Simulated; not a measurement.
# LiCs2F6Sn, a composed functional: a self-consistent calculation at fixed positions

Program: an electronic-structure code (development build), plane waves with its own PAW datasets. The cell is a known structure type with other elements put in, then strained and with its atoms displaced. It was generated, and needn't be a real material.

## Input

Lengths are in Å, energies in eV and positions fractional. Keys for the starting density, mixing and convergence are left out.

```yaml
crystal:
  lattice:
    - [3.213281, 5.414608, -0.056923]
    - [-3.121764, 5.361771, -0.037446]
    - [-0.015852, -0.044344, 5.094165]
  atoms:
    - { symbol: Li, position: [0.967675, 0.018844, 0.493892] }
    - { symbol: Cs, position: [0.354705, 0.320552, 0.232826] }
    - { symbol: Cs, position: [0.645765, 0.703017, 0.721396] }
    - { symbol: F, position: [0.146468, 0.184259, 0.728984] }
    - { symbol: F, position: [0.719181, 0.145696, 0.756786] }
    - { symbol: F, position: [0.154777, 0.738622, 0.79109] }
    - { symbol: F, position: [0.295557, 0.85745, 0.237828] }
    - { symbol: F, position: [0.87517, 0.838682, 0.22775] }
    - { symbol: F, position: [0.899344, 0.271443, 0.235379] }
    - { symbol: Sn, position: [0.021059, 0.001674, 0.004189] }
kpoints:
  mp_grid: { grid: [3, 4, 4], shift: [0.0, 0.5, 0.5] }
magnetization:
  spin_polarized: false
scf:
  occupations: { method: fermi_dirac, width: 0.1279 }
  lower_state_search: "off"
hamiltonian:
  pseudopotentials: { kind: paw }
  xc:
    exchange: { pbe: { weight: 1.0, kappa: 1.121, mu: 0.2562 } }
    correlation: { pbe: { weight: 1.0, beta: 0.0564 } }
basis:
  ecutwfc: 420
```

## Result

- Free energy: -22595.8289 eV per cell, -2259.5829 eV per atom (its zero depends on the PAW datasets)
- Energy extrapolated to zero smearing: -22595.7616 eV per cell
- Valence electrons: 77
- k-points at the start of the run: 24
- Spin: not polarised

Electrons near each atom are the smooth valence density's integral over a sphere (radii in Å: Li 1.40, Cs 1.40, F 0.96, Sn 1.40). The spheres may overlap, only waves up to 11 Å⁻¹ are summed, and the values aren't ionic charges.

| Atom | Electrons |
|---|---|
| Li 1 | 3.58 |
| Cs 2 | 6.72 |
| Cs 3 | 6.72 |
| F 4 | 6.71 |
| F 5 | 6.75 |
| F 6 | 6.85 |
| F 7 | 6.79 |
| F 8 | 6.75 |
| F 9 | 6.81 |
| Sn 10 | 13.50 |

Long-wave Fourier components of the smooth valence density, as its integral over the cell times exp(-iG·r), in electrons:

| h k l | d, Å | Re | Im |
|---|---|---|---|
| 1 0 0 | 5.501 | 20.6 | -3.00 |
| 0 1 0 | 5.421 | 22.1 | -0.66 |
| 1 1 0 | 5.387 | 18.9 | -2.46 |
| 0 0 1 | 5.093 | 11.3 | -0.54 |
| 1 0 -1 | 3.764 | 9.92 | -0.63 |
| 1 1 -1 | 3.734 | 9.70 | 1.52 |
| 0 1 -1 | 3.719 | 7.31 | 1.72 |
| 1 0 1 | 3.712 | 7.72 | -4.40 |
| 0 1 1 | 3.705 | 8.26 | 1.42 |
| 1 1 1 | 3.669 | 9.36 | 1.15 |
| 1 -1 0 | 3.167 | 8.46 | 1.74 |
| 2 1 0 | 3.147 | 6.25 | -3.10 |
| 1 2 0 | 3.102 | 7.61 | 1.44 |
| 2 0 0 | 2.750 | -3.37 | -0.07 |

This state isn't known to be the ground state.
